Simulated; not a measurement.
# Bi8Ti4, r2SCAN with spin-orbit coupling: a self-consistent calculation at fixed positions

Program: an electronic-structure code (development build), plane waves with its own PAW datasets. The cell is strained, with displaced atoms. It was generated, and needn't be a real material.

## Input

Lengths are in Å, energies in eV and positions fractional. Keys for the starting density, mixing and convergence are left out.

```yaml
crystal:
  lattice:
    - [-5.563048, -0.012502, -0.011878]
    - [2.801599, 0.176751, 9.357878]
    - [2.792709, 4.97364, 0.096189]
  atoms:
    - { symbol: Bi, position: [0.130094, 0.10164, 0.291992] }
    - { symbol: Bi, position: [0.181352, 0.395575, 0.228138] }
    - { symbol: Bi, position: [0.955631, 0.911925, 0.768337] }
    - { symbol: Bi, position: [0.854308, 0.625515, 0.807238] }
    - { symbol: Bi, position: [0.470628, 0.261079, 0.838867] }
    - { symbol: Bi, position: [0.79982, 0.242881, 0.577589] }
    - { symbol: Bi, position: [0.542478, 0.756395, 0.056666] }
    - { symbol: Bi, position: [0.102617, 0.756238, 0.372145] }
    - { symbol: Ti, position: [0.528754, 0.019515, 0.209896] }
    - { symbol: Ti, position: [0.701208, 0.521314, 0.219093] }
    - { symbol: Ti, position: [0.514286, 0.020792, 0.767714] }
    - { symbol: Ti, position: [0.270918, 0.473886, 0.757167] }
kpoints:
  mp_grid: { grid: [4, 2, 4], shift: [0.5, 0.5, 0.0] }
magnetization:
  noncollinear: true
  spin_orbit: true
scf:
  occupations: { method: cold, width: 0.0381 }
hamiltonian:
  pseudopotentials: { kind: paw_fr }
  xc: r2scan
basis:
  ecutwfc: 500
```

## Result

- Free energy: -109028.3366 eV per cell, -9085.6947 eV per atom (its zero depends on the PAW datasets)
- Energy extrapolated to zero smearing: -109028.3366 eV per cell
- Valence electrons: 168
- k-points at the start of the run: 16
- Spin: spinor wavefunctions, with every site's spin moment under 0.01 μB

Electrons near each atom are the smooth valence density's integral over a sphere (radii in Å: Bi 1.40, Ti 1.40). The spheres may overlap, only waves up to 11 Å⁻¹ are summed, and the values aren't ionic charges.

| Atom | Electrons |
|---|---|
| Bi 1 | 13.18 |
| Bi 2 | 13.12 |
| Bi 3 | 13.14 |
| Bi 4 | 13.13 |
| Bi 5 | 13.25 |
| Bi 6 | 13.18 |
| Bi 7 | 13.22 |
| Bi 8 | 13.12 |
| Ti 9 | 11.01 |
| Ti 10 | 11.16 |
| Ti 11 | 11.27 |
| Ti 12 | 11.08 |

Long-wave Fourier components of the smooth valence density, as the integral over the cell of the density times exp(-iG·r), in electrons:

| h k l | d, Å | Re | Im |
|---|---|---|---|
| 0 1 0 | 9.347 | 2.99 | -2.79 |
| 0 0 1 | 4.965 | 8.62 | 2.98 |
| 1 -1 -1 | 4.731 | 4.02 | 5.36 |
| 1 0 0 | 4.705 | -2.55 | 0.63 |
| 1 0 -1 | 4.681 | -9.73 | 7.14 |
| 0 2 0 | 4.674 | 3.20 | -3.03 |
| 1 -1 0 | 4.673 | 2.09 | -9.74 |
| 0 1 1 | 4.452 | -1.65 | 11.8 |
| 0 1 -1 | 4.320 | -7.60 | 8.85 |
| 1 -2 -1 | 3.874 | -6.58 | -3.31 |
| 1 1 0 | 3.851 | -14.7 | 10.9 |
| 1 -2 0 | 3.799 | -18.9 | -8.24 |
| 1 1 -1 | 3.794 | 9.12 | -6.25 |
| 0 2 1 | 3.467 | 2.14 | -1.12 |

This state isn't known to be the ground state.
